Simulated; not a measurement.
# Ni4Cl2, r2SCAN: a self-consistent calculation at fixed positions

Program: an electronic-structure code (development build), plane waves with its own PAW datasets. The cell is disordered. It was generated, and needn't be a real material.

## Input

Lengths are in Å, energies in eV and positions fractional. Keys for the starting density, mixing and convergence are left out.

```yaml
crystal:
  lattice:
    - [4.527451, -0.454195, 0.852026]
    - [-0.842399, 4.577544, -0.017432]
    - [0.475252, -0.976106, 4.960267]
  atoms:
    - { symbol: Ni, position: [0.1709, 0.297216, 0.334877] }
    - { symbol: Ni, position: [0.541421, 0.994462, 0.57341] }
    - { symbol: Ni, position: [0.909163, 0.716434, 0.701756] }
    - { symbol: Ni, position: [0.299152, 0.469665, 0.834058] }
    - { symbol: Cl, position: [0.71195, 0.22905, 0.059749] }
    - { symbol: Cl, position: [0.931268, 0.745701, 0.202668] }
kpoints:
  mp_grid: { grid: [4, 4, 4], shift: [0.5, 0.0, 0.5] }
magnetization:
  spin_polarized: false
scf:
  occupations: { method: fermi_dirac, width: 0.0657 }
  lower_state_search: "off"
hamiltonian:
  pseudopotentials: { kind: paw }
  xc: r2scan
basis:
  ecutwfc: 500
```

## Result

- Free energy: -25543.0414 eV per cell, -4257.1736 eV per atom (its zero depends on the PAW datasets)
- Energy extrapolated to zero smearing: -25542.9372 eV per cell
- Valence electrons: 86
- k-points at the start of the run: 32
- Spin: not polarised

Electrons near each atom are the smooth valence density's integral over a sphere (radii in Å: Ni 1.38, Cl 1.28). The spheres may overlap, only waves up to 11 Å⁻¹ are summed, and the values aren't ionic charges.

| Atom | Electrons |
|---|---|
| Ni 1 | 17.14 |
| Ni 2 | 17.08 |
| Ni 3 | 17.18 |
| Ni 4 | 17.21 |
| Cl 5 | 6.22 |
| Cl 6 | 6.29 |

Long-wave Fourier components of the smooth valence density, as its integral over the cell times exp(-iG·r), in electrons:

| h k l | d, Å | Re | Im |
|---|---|---|---|
| 0 0 1 | 4.810 | -12.7 | 15.4 |
| 0 1 0 | 4.431 | -7.05 | -2.05 |
| 1 0 0 | 4.313 | 4.00 | -9.21 |
| 1 0 1 | 3.698 | -1.60 | -9.59 |
| 1 -1 0 | 3.518 | 5.83 | 9.47 |
| 0 1 -1 | 3.516 | 4.36 | 3.62 |
| 1 -1 1 | 3.392 | 11.0 | -4.14 |
| 0 1 1 | 3.051 | -35.5 | -6.24 |
| 1 0 -1 | 2.877 | 8.01 | 4.34 |
| 1 1 0 | 2.789 | -31.7 | 26.5 |
| 1 -1 -1 | 2.491 | 0.49 | 3.78 |
| 1 1 1 | 2.491 | 2.35 | 2.06 |
| 0 0 2 | 2.405 | -14.6 | 1.47 |
| 1 0 2 | 2.364 | 8.90 | 12.6 |

This state isn't known to be the ground state.
